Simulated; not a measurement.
# Na3Au8, r2SCAN: a self-consistent calculation at fixed positions

Program: an electronic-structure code (development build), plane waves with its own PAW datasets. The cell is a crystal's, with a point defect. It was generated, and needn't be a real material.

## Input

Lengths are in Å, energies in eV and positions fractional. Keys for the starting density, mixing and convergence are left out.

```yaml
crystal:
  lattice:
    - [-4.043974, 7.63781, 3.808731]
    - [4.061312, -0.075802, 3.977672]
    - [3.983816, 3.787978, 0.001694]
  atoms:
    - { symbol: Na, position: [0.51927, 0.52805, 0.953093] }
    - { symbol: Na, position: [0.141552, 0.380409, 0.239745] }
    - { symbol: Na, position: [0.621479, 0.867052, 0.260558] }
    - { symbol: Au, position: [0.303295, 0.906647, 0.643171] }
    - { symbol: Au, position: [0.81404, 0.426955, 0.635249] }
    - { symbol: Au, position: [0.068538, 0.668924, 0.637036] }
    - { symbol: Au, position: [0.553874, 0.158336, 0.640185] }
    - { symbol: Au, position: [0.327466, 0.948888, 0.173149] }
    - { symbol: Au, position: [0.79327, 0.421563, 0.153586] }
    - { symbol: Au, position: [0.319625, 0.437425, 0.640583] }
    - { symbol: Au, position: [0.80385, 0.910234, 0.665348] }
kpoints:
  mp_grid: { grid: [2, 4, 4], shift: [0.5, 0.0, 0.5] }
magnetization:
  spin_polarized: false
scf:
  occupations: { method: fermi_dirac }
  lower_state_search: "off"
hamiltonian:
  pseudopotentials: { kind: paw }
  xc: r2scan
basis:
  ecutwfc: 500
```

## Result

- Free energy: -109775.8057 eV per cell, -9979.6187 eV per atom (its zero depends on the PAW datasets)
- Energy extrapolated to zero smearing: -109775.7449 eV per cell
- Valence electrons: 179
- k-points at the start of the run: 16
- Spin: not polarised

Electrons near each atom are the smooth valence density's integral over a sphere (radii in Å: Na 1.40, Au 1.40). The spheres may overlap, only waves up to 11 Å⁻¹ are summed, and the values aren't ionic charges.

| Atom | Electrons |
|---|---|
| Na 1 | 8.33 |
| Na 2 | 8.24 |
| Na 3 | 8.29 |
| Au 4 | 18.06 |
| Au 5 | 17.86 |
| Au 6 | 17.91 |
| Au 7 | 17.93 |
| Au 8 | 18.02 |
| Au 9 | 17.90 |
| Au 10 | 17.91 |
| Au 11 | 17.86 |

Long-wave Fourier components of the smooth valence density, as its integral over the cell times exp(-iG·r), in electrons:

| h k l | d, Å | Re | Im |
|---|---|---|---|
| 1 0 0 | 8.981 | -14.0 | 0.45 |
| 0 1 1 | 4.808 | -11.7 | -6.04 |
| 0 1 0 | 4.803 | -8.27 | 3.99 |
| 1 0 1 | 4.638 | -7.53 | 5.21 |
| 1 -1 0 | 4.621 | -38.3 | -23.8 |
| 0 0 1 | 4.503 | -33.3 | 32.5 |
| 1 1 1 | 4.501 | -39.5 | -20.5 |
| 2 0 0 | 4.491 | -37.5 | 24.0 |
| 1 -1 -1 | 4.017 | 4.24 | -0.12 |
| 1 1 0 | 3.933 | -9.40 | -1.44 |
| 2 0 1 | 3.821 | -5.23 | 0.18 |
| 2 -1 0 | 3.648 | -3.92 | 2.31 |
| 1 0 -1 | 3.606 | -5.42 | 3.20 |
| 2 1 1 | 3.530 | 7.11 | 6.53 |

This state isn't known to be the ground state.
